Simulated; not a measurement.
# O4Li2Cu2, r2SCAN +U: a self-consistent calculation at fixed positions

Program: an electronic-structure code (development build), plane waves with its own PAW datasets. The cell is a known structure type with other elements put in, at an estimated volume. It was generated, and needn't be a real material.

## Input

Lengths are in Å, energies in eV and positions fractional. Keys for the starting density, mixing and convergence are left out.

```yaml
crystal:
  lattice:
    - [4.46323234, 0.0, 0.0]
    - [0.0, 2.6685823, 0.0]
    - [0.0, 0.0, 5.90419231]
  atoms:
    - { symbol: O, position: [0.25, 0.75, 0.875] }
    - { symbol: O, position: [0.75, 0.25, 0.125] }
    - { symbol: Li, position: [0.25, 0.25, 0.125] }
    - { symbol: Li, position: [0.75, 0.75, 0.875] }
    - { symbol: Cu, position: [0.25, 0.25, 0.625] }
    - { symbol: Cu, position: [0.75, 0.75, 0.375] }
    - { symbol: O, position: [0.25, 0.75, 0.375] }
    - { symbol: O, position: [0.75, 0.25, 0.625] }
kpoints:
  mp_grid: { grid: [4, 7, 3], shift: [0.0, 0.0, 0.0] }
magnetization:
  spin_polarized: true
scf:
  occupations: { method: fermi_dirac }
hamiltonian:
  pseudopotentials: { kind: paw }
  xc: r2scan
  hubbard:
    projectors: all-electron-ortho-atomic
    sites: [{ species: Cu, l: d, u_eff: 3.41 }]
basis:
  ecutwfc: 500
```

## Result

- Free energy: -15943.7591 eV per cell, -1992.9699 eV per atom (its zero depends on the PAW datasets)
- Energy extrapolated to zero smearing: -15943.7204 eV per cell
- Valence electrons: 68
- k-points at the start of the run: 24
- Spin: collinear
- Total spin moment of the cell: about 3.3 μB

Electrons near each atom are the smooth valence density's integral over a sphere (radii in Å: O 0.95, Li 1.40, Cu 1.40). The spheres may overlap, only waves up to 11 Å⁻¹ are summed, and the values aren't ionic charges. The spin moments are the program's own, from other spheres that don't overlap.

| Atom | Electrons | Spin moment, μB |
|---|---|---|
| O 1 | 5.62 | 0.37 |
| O 2 | 5.62 | 0.37 |
| Li 3 | 3.67 | 0.01 |
| Li 4 | 3.67 | 0.01 |
| Cu 5 | 18.99 | 0.77 |
| Cu 6 | 18.99 | 0.77 |
| O 7 | 5.62 | 0.49 |
| O 8 | 5.62 | 0.49 |

Long-wave Fourier components of the smooth valence density, as its integral over the cell times exp(-iG·r), in electrons:

| h k l | d, Å | Re | Im |
|---|---|---|---|
| 0 0 1 | 5.904 | -21.0 | 0.00 |
| 1 0 1 | 3.560 | 18.9 | 0.00 |
| 1 0 -1 | 3.560 | -18.9 | 0.00 |
| 1 0 2 | 2.462 | -14.2 | 0.00 |
| 1 0 -2 | 2.462 | 14.2 | 0.00 |
| 0 1 1 | 2.432 | 15.9 | 0.00 |
| 0 1 -1 | 2.432 | -15.9 | 0.00 |
| 1 1 0 | 2.290 | -14.0 | 0.00 |
| 1 -1 0 | 2.290 | 14.0 | 0.00 |
| 2 0 0 | 2.232 | -41.5 | 0.00 |
| 1 1 1 | 2.135 | 14.7 | 0.00 |
| 1 1 -1 | 2.135 | 14.7 | 0.00 |
| 1 -1 1 | 2.135 | -14.7 | 0.00 |
| 1 -1 -1 | 2.135 | -14.7 | 0.00 |

This state isn't known to be the ground state.
